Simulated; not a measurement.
# LuO6RuBa2, PBE: a self-consistent calculation at fixed positions

Program: an electronic-structure code (development build), plane waves with its own PAW datasets. The cell is strained, with displaced atoms. It was generated, and needn't be a real material.

## Input

Lengths are in Å, energies in eV and positions fractional. Keys for the starting density, mixing and convergence are left out.

```yaml
crystal:
  lattice:
    - [-0.068508, 3.934859, 4.094737]
    - [4.046359, -0.074661, 4.100889]
    - [4.037711, 3.932363, -0.066012]
  atoms:
    - { symbol: Lu, position: [0.011551, 0.986387, 0.981277] }
    - { symbol: O, position: [0.742912, 0.25833, 0.282835] }
    - { symbol: O, position: [0.274257, 0.729075, 0.276741] }
    - { symbol: O, position: [0.25284, 0.756374, 0.721651] }
    - { symbol: O, position: [0.730605, 0.260991, 0.748457] }
    - { symbol: O, position: [0.271806, 0.266279, 0.740274] }
    - { symbol: O, position: [0.756276, 0.734921, 0.237344] }
    - { symbol: Ru, position: [0.494, 0.513769, 0.511535] }
    - { symbol: Ba, position: [0.231265, 0.270699, 0.252113] }
    - { symbol: Ba, position: [0.762192, 0.728898, 0.758235] }
kpoints:
  mp_grid: { grid: [4, 4, 4], shift: [0.0, 0.0, 0.5] }
magnetization:
  spin_polarized: false
scf:
  occupations: { method: fermi_dirac }
  lower_state_search: "off"
hamiltonian:
  pseudopotentials: { kind: paw }
  xc: pbe
basis:
  ecutwfc: 420
```

## Result

- Free energy: -35922.8947 eV per cell, -3592.2895 eV per atom (its zero depends on the PAW datasets)
- Energy extrapolated to zero smearing: -35922.7802 eV per cell
- Valence electrons: 97
- k-points at the start of the run: 32
- Spin: not polarised

Electrons near each atom are the smooth valence density's integral over a sphere (radii in Å: Lu 1.40, O 0.95, Ru 1.40, Ba 1.40). The spheres may overlap, only waves up to 11 Å⁻¹ are summed, and the values aren't ionic charges.

| Atom | Electrons |
|---|---|
| Lu 1 | 23.55 |
| O 2 | 5.67 |
| O 3 | 5.78 |
| O 4 | 5.83 |
| O 5 | 5.78 |
| O 6 | 5.71 |
| O 7 | 5.73 |
| Ru 8 | 16.44 |
| Ba 9 | 7.43 |
| Ba 10 | 7.44 |

Long-wave Fourier components of the smooth valence density, as its integral over the cell times exp(-iG·r), in electrons:

| h k l | d, Å | Re | Im |
|---|---|---|---|
| 0 1 0 | 4.721 | 4.52 | 2.77 |
| 1 0 0 | 4.710 | 7.20 | -1.81 |
| 0 0 1 | 4.705 | 5.59 | 3.41 |
| 1 1 1 | 4.605 | 3.64 | 4.37 |
| 1 1 0 | 4.130 | 31.4 | 0.23 |
| 0 1 1 | 4.075 | 30.9 | 3.32 |
| 1 0 1 | 3.970 | 31.4 | 1.36 |
| 1 0 -1 | 2.923 | 23.7 | -0.13 |
| 0 1 -1 | 2.888 | 23.6 | -1.04 |
| 1 2 1 | 2.880 | 23.2 | 2.43 |
| 1 -1 0 | 2.872 | 23.2 | -2.28 |
| 2 1 1 | 2.837 | 23.4 | 1.59 |
| 1 1 2 | 2.817 | 22.9 | 4.24 |
| 1 1 -1 | 2.497 | 6.09 | -2.01 |

This state isn't known to be the ground state.
